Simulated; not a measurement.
# LiBF4Ge, a composed functional: a self-consistent calculation at fixed positions

Program: an electronic-structure code (development build), plane waves with its own PAW datasets. The cell is a slab in vacuum. It was generated, and needn't be a real material.

## Input

Lengths are in Å, energies in eV and positions fractional. Keys for the starting density, mixing and convergence are left out.

```yaml
crystal:
  lattice:
    - [4.851125, 0.0, 0.0]
    - [2.324362, -4.029702, 0.0]
    - [0.0, 0.0, 20.28212821]
  atoms:
    - { symbol: Li, position: [0.475794, 0.452867, 0.41908817] }
    - { symbol: B, position: [0.085048, 0.124287, 0.47407437] }
    - { symbol: F, position: [0.660836, 0.109383, 0.58091183] }
    - { symbol: F, position: [0.768557, 0.939714, 0.44270297] }
    - { symbol: F, position: [0.465898, 0.678724, 0.51651308] }
    - { symbol: F, position: [0.063446, 0.497902, 0.55270814] }
    - { symbol: Ge, position: [0.718995, 0.794799, 0.51826199] }
kpoints:
  mp_grid: { grid: [4, 5, 1], shift: [0.0, 0.0, 0.0] }
magnetization:
  spin_polarized: false
scf:
  occupations: { method: fermi_dirac }
  lower_state_search: "off"
hamiltonian:
  pseudopotentials: { kind: paw }
  xc: { exchange: pbe, correlation: lda }
efield:
  axis: 3
  dipole_correction: true
basis:
  ecutwfc: 420
```

## Result

- Free energy: -7962.2153 eV per cell, -1137.4593 eV per atom (its zero depends on the PAW datasets)
- Energy extrapolated to zero smearing: -7962.1679 eV per cell
- Valence electrons: 48
- k-points at the start of the run: 11
- Spin: not polarised

Electrons near each atom are the smooth valence density's integral over a sphere (radii in Å: Li 1.40, B 1.15, F 0.96, Ge 1.40). The spheres may overlap, only waves up to 11 Å⁻¹ are summed, and the values aren't ionic charges.

| Atom | Electrons |
|---|---|
| Li 1 | 2.41 |
| B 2 | 2.14 |
| F 3 | 6.67 |
| F 4 | 6.77 |
| F 5 | 6.91 |
| F 6 | 6.77 |
| Ge 7 | 15.70 |

Long-wave Fourier components of the smooth valence density, as its integral over the cell times exp(-iG·r), in electrons:

| h k l | d, Å | Re | Im |
|---|---|---|---|
| 0 0 1 | 20.282 | -45.3 | 3.69 |
| 0 0 2 | 10.141 | 37.9 | -6.83 |
| 0 0 3 | 6.761 | -27.5 | 8.95 |
| 0 0 4 | 5.071 | 16.5 | -9.87 |
| 1 0 0 | 4.202 | -5.37 | 17.2 |
| 1 0 1 | 4.115 | 4.02 | -16.3 |
| 1 0 -1 | 4.115 | 6.04 | -16.0 |
| 1 1 0 | 4.110 | -11.4 | 9.54 |
| 0 0 5 | 4.056 | -6.86 | 9.77 |
| 0 1 0 | 4.030 | 4.07 | 12.1 |
| 1 1 1 | 4.028 | 9.92 | -10.8 |
| 1 1 -1 | 4.028 | 12.3 | -5.54 |
| 0 1 1 | 3.952 | -3.08 | -13.3 |
| 0 1 -1 | 3.952 | -4.08 | -11.5 |

This state isn't known to be the ground state.
